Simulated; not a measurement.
# Ru2LaSi2, a composed functional: a self-consistent calculation at fixed positions

Program: an electronic-structure code (development build), plane waves with its own PAW datasets. The cell is a known structure type with other elements put in, at an estimated volume. It was generated, and needn't be a real material.

## Input

Lengths are in Å, energies in eV and positions fractional. Keys for the starting density, mixing and convergence are left out.

```yaml
crystal:
  lattice:
    - [0.0, 4.209338, 0.0]
    - [4.209338, 0.0, 0.0]
    - [2.104669, 2.104669, -4.851354]
  atoms:
    - { symbol: Ru, position: [0.75, 0.25, 0.5] }
    - { symbol: Ru, position: [0.25, 0.75, 0.5] }
    - { symbol: La, position: [0.0, 0.0, 0.0] }
    - { symbol: Si, position: [0.375, 0.375, 0.25] }
    - { symbol: Si, position: [0.625, 0.625, 0.75] }
kpoints:
  mp_grid: { grid: [3, 3, 3], shift: [0, 0, 0] }
magnetization:
  spin_polarized: false
scf:
  occupations: { method: fermi_dirac }
hamiltonian:
  pseudopotentials: { kind: paw }
  xc: { preset: r2scan0, exx: 0.343 }
basis:
  ecutwfc: 500
```

## Result

The hybrid ran on the mesh above. Its free energy and density were then corrected to a 5×5×4 mesh, by adding the change that an r2SCAN run showed between the two meshes.

- Free energy: -19324.3135 eV per cell, -3864.8627 eV per atom (its zero depends on the PAW datasets)
- Valence electrons: 51
- k-points at the start of the run: 6
- Spin: not polarised

Electrons near each atom are the smooth valence density's integral over a sphere (radii in Å: Ru 1.40, La 1.40, Si 1.40). The spheres may overlap, only waves up to 11 Å⁻¹ are summed, and the values aren't ionic charges.

| Atom | Electrons |
|---|---|
| Ru 1 | 15.45 |
| Ru 2 | 15.45 |
| La 3 | 8.20 |
| Si 4 | 3.87 |
| Si 5 | 3.87 |

Long-wave Fourier components of the smooth valence density, as its integral over the cell times exp(-iG·r), in electrons:

| h k l | d, Å | Re | Im |
|---|---|---|---|
| 0 0 1 | 4.851 | -19.2 | 0.00 |
| 0 1 0 | 3.862 | 3.08 | 0.00 |
| 0 1 1 | 3.862 | 3.08 | 0.00 |
| 1 0 0 | 3.862 | 3.08 | 0.00 |
| 1 0 1 | 3.862 | 3.08 | 0.00 |
| 1 1 1 | 2.977 | -13.3 | 0.00 |
| 1 -1 0 | 2.977 | -13.3 | 0.00 |
| 0 1 2 | 2.565 | 3.75 | 0.00 |
| 0 1 -1 | 2.565 | 3.76 | 0.00 |
| 1 0 2 | 2.565 | 3.75 | 0.00 |
| 1 0 -1 | 2.565 | 3.76 | 0.00 |
| 1 1 0 | 2.537 | 19.0 | 0.00 |
| 1 1 2 | 2.537 | 19.0 | 0.00 |
| 1 -1 1 | 2.537 | 19.0 | 0.00 |

This state isn't known to be the ground state.
